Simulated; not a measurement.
# H8N4Tm4, PBE: a self-consistent calculation at fixed positions

Program: an electronic-structure code (development build), plane waves with its own PAW datasets. The cell is a known structure type with other elements put in, then strained and with its atoms displaced. It was generated, and needn't be a real material.

## Input

Lengths are in Å, energies in eV and positions fractional. Keys for the starting density, mixing and convergence are left out.

```yaml
crystal:
  lattice:
    - [-4.654154, 0.033474, 4.160875]
    - [4.420284, 0.024745, 3.901242]
    - [-0.122034, 5.462551, 4.068817]
  atoms:
    - { symbol: H, position: [0.32517, 0.389642, 0.887829] }
    - { symbol: H, position: [0.318983, 0.214406, 0.10969] }
    - { symbol: H, position: [0.553679, 0.669013, 0.117198] }
    - { symbol: H, position: [0.768725, 0.696852, 0.891645] }
    - { symbol: H, position: [0.42084, 0.813364, 0.631549] }
    - { symbol: H, position: [0.473879, 0.030578, 0.3729] }
    - { symbol: H, position: [0.165264, 0.575692, 0.364314] }
    - { symbol: H, position: [0.973943, 0.536776, 0.608303] }
    - { symbol: "N", position: [0.251645, 0.243635, 0.982919] }
    - { symbol: "N", position: [0.7714, 0.774743, 0.989202] }
    - { symbol: "N", position: [0.50939, 0.014849, 0.501795] }
    - { symbol: "N", position: [0.981245, 0.460025, 0.510375] }
    - { symbol: Tm, position: [0.849563, 0.855413, 0.279203] }
    - { symbol: Tm, position: [0.142051, 0.151838, 0.699111] }
    - { symbol: Tm, position: [0.904567, 0.360209, 0.199334] }
    - { symbol: Tm, position: [0.616171, 0.112329, 0.774787] }
kpoints:
  mp_grid: { grid: [4, 4, 4], shift: [0.5, 0.5, 0.5] }
magnetization:
  spin_polarized: false
scf:
  occupations: { method: fermi_dirac }
  lower_state_search: "off"
hamiltonian:
  pseudopotentials: { kind: paw }
  xc: pbe
basis:
  ecutwfc: 420
```

## Result

- Free energy: -53309.6885 eV per cell, -3331.8555 eV per atom (its zero depends on the PAW datasets)
- Energy extrapolated to zero smearing: -53309.0893 eV per cell
- Valence electrons: 120
- k-points at the start of the run: 32
- Spin: not polarised

Electrons near each atom are the smooth valence density's integral over a sphere (radii in Å: H 0.66, N 1.02, Tm 1.40). The spheres may overlap, only waves up to 11 Å⁻¹ are summed, and the values aren't ionic charges.

| Atom | Electrons |
|---|---|
| H 1 | 1.58 |
| H 2 | 0.86 |
| H 3 | 0.73 |
| H 4 | 1.12 |
| H 5 | 0.88 |
| H 6 | 1.07 |
| H 7 | 0.89 |
| H 8 | 1.15 |
| N 9 | 5.51 |
| N 10 | 5.23 |
| N 11 | 5.32 |
| N 12 | 5.40 |
| Tm 13 | 21.03 |
| Tm 14 | 21.03 |
| Tm 15 | 21.07 |
| Tm 16 | 21.04 |

Long-wave Fourier components of the smooth valence density, as its integral over the cell times exp(-iG·r), in electrons:

| h k l | d, Å | Re | Im |
|---|---|---|---|
| 0 0 1 | 5.433 | -0.34 | 1.09 |
| 1 0 1 | 5.412 | 24.2 | -21.8 |
| 1 0 0 | 5.357 | 24.7 | 24.5 |
| 0 1 1 | 5.174 | 21.3 | 21.2 |
| 0 1 0 | 5.134 | 25.5 | -28.9 |
| 1 -1 0 | 4.532 | 0.64 | 8.26 |
| 1 1 1 | 4.026 | 0.47 | -0.30 |
| 1 -1 1 | 3.482 | 6.02 | -0.83 |
| 1 -1 -1 | 3.478 | -1.45 | 1.76 |
| 1 1 2 | 3.257 | -35.6 | -4.06 |
| 1 1 0 | 3.213 | -29.2 | 0.13 |
| 1 0 2 | 3.143 | -25.7 | -33.6 |
| 1 0 -1 | 3.111 | -25.3 | 29.1 |
| 2 0 1 | 3.099 | 47.3 | 2.61 |

This state isn't known to be the ground state.
